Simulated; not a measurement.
# CsClO4, HSE06: a self-consistent calculation at fixed positions

Program: an electronic-structure code (development build), plane waves with its own PAW datasets. The cell is strained, with displaced atoms. It was generated, and needn't be a real material.

## Input

Lengths are in Å, energies in eV and positions fractional. Keys for the starting density, mixing and convergence are left out.

```yaml
crystal:
  lattice:
    - [-0.013114, 4.012916, 3.961463]
    - [4.040798, 0.029159, 3.919191]
    - [4.072297, 4.002143, -0.00234]
  atoms:
    - { symbol: Cs, position: [0.51177, 0.491217, 0.493565] }
    - { symbol: Cl, position: [0.994354, 0.994811, 0.009753] }
    - { symbol: O, position: [0.122885, 0.1375, 0.117316] }
    - { symbol: O, position: [0.607447, 0.149844, 0.114697] }
    - { symbol: O, position: [0.135851, 0.127009, 0.617768] }
    - { symbol: O, position: [0.130155, 0.615328, 0.131134] }
kpoints:
  mp_grid: { grid: [2, 2, 2], shift: [0, 0, 0] }
magnetization:
  spin_polarized: false
scf:
  occupations: { method: fermi_dirac }
hamiltonian:
  pseudopotentials: { kind: paw }
  xc: hse06
basis:
  ecutwfc: 420
```

## Result

The hybrid ran on the mesh above. Its free energy and density were then corrected to a 4×4×4 mesh, by adding the change that a PBE run showed between the two meshes.

- Free energy: -9012.3550 eV per cell, -1502.0592 eV per atom (its zero depends on the PAW datasets)
- Valence electrons: 40
- k-points at the start of the run: 8
- Spin: not polarised

Electrons near each atom are the smooth valence density's integral over a sphere (radii in Å: Cs 1.40, Cl 1.28, O 0.95). The spheres may overlap, only waves up to 11 Å⁻¹ are summed, and the values aren't ionic charges.

| Atom | Electrons |
|---|---|
| Cs 1 | 6.69 |
| Cl 2 | 6.78 |
| O 3 | 5.46 |
| O 4 | 5.42 |
| O 5 | 5.42 |
| O 6 | 5.46 |

Long-wave Fourier components of the smooth valence density, as its integral over the cell times exp(-iG·r), in electrons:

| h k l | d, Å | Re | Im |
|---|---|---|---|
| 1 0 0 | 4.643 | 6.06 | -7.68 |
| 0 0 1 | 4.625 | 6.81 | -7.82 |
| 1 1 1 | 4.622 | 6.80 | 7.34 |
| 0 1 0 | 4.577 | 5.59 | -8.73 |
| 0 1 1 | 4.063 | 8.23 | 0.36 |
| 1 0 1 | 3.993 | 8.18 | -0.28 |
| 1 1 0 | 3.941 | 8.22 | 0.12 |
| 1 1 2 | 2.854 | 5.21 | -0.02 |
| 1 0 -1 | 2.845 | 5.18 | 0.16 |
| 1 -1 0 | 2.841 | 5.23 | -0.92 |
| 2 1 1 | 2.819 | 5.09 | -1.14 |
| 1 2 1 | 2.813 | 5.01 | -0.24 |
| 0 1 -1 | 2.791 | 4.86 | -1.28 |
| 0 1 2 | 2.448 | -4.64 | -6.05 |

This state isn't known to be the ground state.
